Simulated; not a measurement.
# PC2H6, PBE: a self-consistent calculation at fixed positions

Program: an electronic-structure code (development build), plane waves with its own PAW datasets. The system is an isolated atom, molecule or cluster in a periodic box.

## Input

Lengths are in Å, energies in eV and positions fractional. Keys for the starting density, mixing and convergence are left out.

```yaml
crystal:
  lattice:
    - [13.18778, 0.0, 0.0]
    - [0.0, 13.18778, 0.0]
    - [0.0, 0.0, 13.18778]
  atoms:
    - { symbol: P, position: [0.5, 0.5, 0.5] }
    - { symbol: C, position: [0.5, 0.5, 0.641585249] }
    - { symbol: H, position: [0.5, 0.578022173, 0.6688605] }
    - { symbol: H, position: [0.432430816, 0.460988914, 0.6688605] }
    - { symbol: H, position: [0.567569184, 0.460988914, 0.6688605] }
    - { symbol: C, position: [0.5, 0.5, 0.358414751] }
    - { symbol: H, position: [0.5, 0.578022173, 0.3311395] }
    - { symbol: H, position: [0.567569184, 0.460988914, 0.3311395] }
    - { symbol: H, position: [0.432430816, 0.460988914, 0.3311395] }
kpoints:
  mp_grid: { grid: [1, 1, 1], shift: [0.0, 0.0, 0.0] }
magnetization:
  spin_polarized: false
scf:
  occupations: { method: fermi_dirac }
  lower_state_search: "off"
hamiltonian:
  pseudopotentials: { kind: paw }
  xc: pbe
basis:
  ecutwfc: 420
```

## Result

- Free energy: -1349.5650 eV per cell, -149.9517 eV per atom (its zero depends on the PAW datasets)
- Energy extrapolated to zero smearing: -1349.4496 eV per cell
- Valence electrons: 19
- k-points at the start of the run: 1
- Spin: not polarised

Electrons near each atom are the smooth valence density's integral over a sphere (radii in Å: P 1.39, C 1.06, H 0.66). The spheres may overlap, only waves up to 11 Å⁻¹ are summed, and the values aren't ionic charges.

| Atom | Electrons |
|---|---|
| P 1 | 4.77 |
| C 2 | 4.41 |
| H 3 | 0.87 |
| H 4 | 0.87 |
| H 5 | 0.87 |
| C 6 | 4.41 |
| H 7 | 0.87 |
| H 8 | 0.87 |
| H 9 | 0.87 |

Long-wave Fourier components of the smooth valence density, as the integral over the cell of the density times exp(-iG·r), in electrons:

| h k l | d, Å | Re | Im |
|---|---|---|---|
| 0 0 1 | 13.188 | -12.7 | 0.00 |
| 0 1 0 | 13.188 | -18.0 | -0.02 |
| 1 0 0 | 13.188 | -18.0 | 0.00 |
| 0 1 1 | 9.325 | 12.0 | 0.01 |
| 0 1 -1 | 9.325 | 12.0 | 0.01 |
| 1 0 1 | 9.325 | 12.0 | 0.00 |
| 1 0 -1 | 9.325 | 12.0 | 0.00 |
| 1 1 0 | 9.325 | 17.1 | -0.04 |
| 1 -1 0 | 9.325 | 17.1 | 0.04 |
| 1 1 1 | 7.614 | -11.4 | 0.02 |
| 1 1 -1 | 7.614 | -11.4 | 0.02 |
| 1 -1 1 | 7.614 | -11.4 | -0.02 |
| 1 -1 -1 | 7.614 | -11.4 | -0.02 |
| 0 0 2 | 6.594 | 0.12 | 0.00 |

This state isn't known to be the ground state.
